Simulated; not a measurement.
# Ta4Te4Se4GaF, r2SCAN: a self-consistent calculation at fixed positions

Program: an electronic-structure code (development build), plane waves with its own PAW datasets. The cell is a crystal's, with a point defect. It was generated, and needn't be a real material.

## Input

Lengths are in Å, energies in eV and positions fractional. Keys for the starting density, mixing and convergence are left out.

```yaml
crystal:
  lattice:
    - [-0.16534, 5.685042, 5.611424]
    - [5.461437, 0.00925, 5.436834]
    - [5.596922, 5.645938, -0.126235]
  atoms:
    - { symbol: Ta, position: [0.595167, 0.602526, 0.598286] }
    - { symbol: Ta, position: [0.20521, 0.594619, 0.601619] }
    - { symbol: Ta, position: [0.596432, 0.594606, 0.206293] }
    - { symbol: Ta, position: [0.600713, 0.200074, 0.601941] }
    - { symbol: Te, position: [0.866432, 0.856848, 0.866698] }
    - { symbol: Te, position: [0.406263, 0.86564, 0.864143] }
    - { symbol: Te, position: [0.859949, 0.865576, 0.405532] }
    - { symbol: Te, position: [0.872121, 0.401619, 0.857676] }
    - { symbol: Se, position: [0.369332, 0.371702, 0.36528] }
    - { symbol: Se, position: [0.89844, 0.361036, 0.366757] }
    - { symbol: Se, position: [0.363203, 0.363182, 0.903091] }
    - { symbol: Se, position: [0.367301, 0.891842, 0.371546] }
    - { symbol: Ga, position: [0.99897, 0.997425, 0.004529] }
    - { symbol: F, position: [0.170369, 0.627521, 0.157869] }
kpoints:
  mp_grid: { grid: [3, 3, 3], shift: [0.0, 0.5, 0.0] }
magnetization:
  spin_polarized: false
scf:
  occupations: { method: cold, width: 0.2876 }
  lower_state_search: "off"
hamiltonian:
  pseudopotentials: { kind: paw }
  xc: r2scan
basis:
  ecutwfc: 500
```

## Result

- Free energy: -94275.5740 eV per cell, -6733.9696 eV per atom (its zero depends on the PAW datasets)
- Energy extrapolated to zero smearing: -94275.6128 eV per cell
- Valence electrons: 200
- k-points at the start of the run: 14
- Spin: not polarised

Electrons near each atom are the smooth valence density's integral over a sphere (radii in Å: Ta 1.40, Te 1.40, Se 1.40, Ga 1.40, F 0.96). The spheres may overlap, only waves up to 11 Å⁻¹ are summed, and the values aren't ionic charges.

| Atom | Electrons |
|---|---|
| Ta 1 | 10.96 |
| Ta 2 | 10.97 |
| Ta 3 | 10.97 |
| Ta 4 | 10.98 |
| Te 5 | 14.16 |
| Te 6 | 14.14 |
| Te 7 | 14.15 |
| Te 8 | 14.17 |
| Se 9 | 15.11 |
| Se 10 | 15.03 |
| Se 11 | 15.03 |
| Se 12 | 15.12 |
| Ga 13 | 11.99 |
| F 14 | 6.69 |

Long-wave Fourier components of the smooth valence density, as its integral over the cell times exp(-iG·r), in electrons:

| h k l | d, Å | Re | Im |
|---|---|---|---|
| 1 0 0 | 6.635 | -10.1 | 2.31 |
| 0 0 1 | 6.574 | -9.94 | 3.07 |
| 1 1 1 | 6.378 | -7.54 | -7.82 |
| 0 1 0 | 6.363 | -18.1 | 13.5 |
| 1 0 1 | 5.661 | 10.8 | -6.34 |
| 0 1 1 | 5.606 | 13.9 | 6.17 |
| 1 1 0 | 5.581 | 14.3 | 6.65 |
| 1 0 -1 | 4.066 | 21.7 | -2.06 |
| 1 -1 0 | 3.993 | 8.81 | 4.03 |
| 2 1 1 | 3.991 | 19.5 | -3.22 |
| 1 1 2 | 3.973 | 19.7 | -3.86 |
| 0 1 -1 | 3.958 | 8.85 | -1.86 |
| 1 2 1 | 3.853 | 9.08 | 4.14 |
| 1 -1 -1 | 3.440 | 12.8 | 3.53 |

This state isn't known to be the ground state.
